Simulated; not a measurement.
# Ba2S6, a composed functional: a self-consistent calculation at fixed positions

Program: an electronic-structure code (development build), plane waves with its own PAW datasets. The cell is a known structure type with other elements put in, at an estimated volume, with no exact symmetry. It was generated, and needn't be a real material.

## Input

Lengths are in Å, energies in eV and positions fractional. Keys for the starting density, mixing and convergence are left out.

```yaml
crystal:
  lattice:
    - [7.02557931, 0.18805474, 0.05850449]
    - [0.18805474, 7.08284048, 0.07304559]
    - [0.03414968, 0.04263678, 4.12388181]
  atoms:
    - { symbol: Ba, position: [0.989834, 0.993198, 0.046209] }
    - { symbol: Ba, position: [0.509576, 0.506781, 0.022728] }
    - { symbol: S, position: [0.199548, 0.688907, 0.485025] }
    - { symbol: S, position: [0.680721, 0.832186, 0.54877] }
    - { symbol: S, position: [0.798998, 0.305977, 0.502016] }
    - { symbol: S, position: [0.317482, 0.1904, 0.510705] }
    - { symbol: S, position: [0.030493, 0.482277, 0.258591] }
    - { symbol: S, position: [0.484718, 0.99099, 0.832243] }
kpoints:
  mp_grid: { grid: [3, 3, 5], shift: [0.5, 0.0, 0.0] }
magnetization:
  spin_polarized: false
scf:
  occupations: { method: fermi_dirac }
  lower_state_search: "off"
hamiltonian:
  pseudopotentials: { kind: paw }
  xc: { exchange: rpw86, correlation: none }
basis:
  ecutwfc: 420
```

## Result

- Free energy: -17247.9730 eV per cell, -2155.9966 eV per atom (its zero depends on the PAW datasets)
- Energy extrapolated to zero smearing: -17247.9690 eV per cell
- Valence electrons: 56
- k-points at the start of the run: 23
- Spin: not polarised

Electrons near each atom are the smooth valence density's integral over a sphere (radii in Å: Ba 1.40, S 1.32). The spheres may overlap, only waves up to 11 Å⁻¹ are summed, and the values aren't ionic charges.

| Atom | Electrons |
|---|---|
| Ba 1 | 7.33 |
| Ba 2 | 7.34 |
| S 3 | 5.34 |
| S 4 | 5.43 |
| S 5 | 5.26 |
| S 6 | 5.28 |
| S 7 | 5.25 |
| S 8 | 5.39 |

Long-wave Fourier components of the smooth valence density, as its integral over the cell times exp(-iG·r), in electrons:

| h k l | d, Å | Re | Im |
|---|---|---|---|
| 0 1 0 | 7.074 | 0.76 | -0.01 |
| 1 0 0 | 7.018 | -1.22 | -0.50 |
| 1 1 0 | 5.120 | 2.08 | 0.44 |
| 1 -1 0 | 4.855 | 0.93 | 1.65 |
| 0 0 1 | 4.123 | -3.35 | -1.64 |
| 0 1 1 | 3.593 | 0.43 | 6.93 |
| 1 0 1 | 3.579 | -2.55 | -6.63 |
| 0 2 0 | 3.537 | 5.97 | 1.49 |
| 0 1 -1 | 3.531 | 2.00 | -5.03 |
| 1 0 -1 | 3.530 | 0.05 | 7.57 |
| 2 0 0 | 3.509 | 4.99 | -0.64 |
| 1 1 1 | 3.253 | 8.11 | -3.27 |
| 1 2 0 | 3.228 | -7.65 | 0.84 |
| 2 1 0 | 3.212 | 7.25 | 2.73 |

This state isn't known to be the ground state.
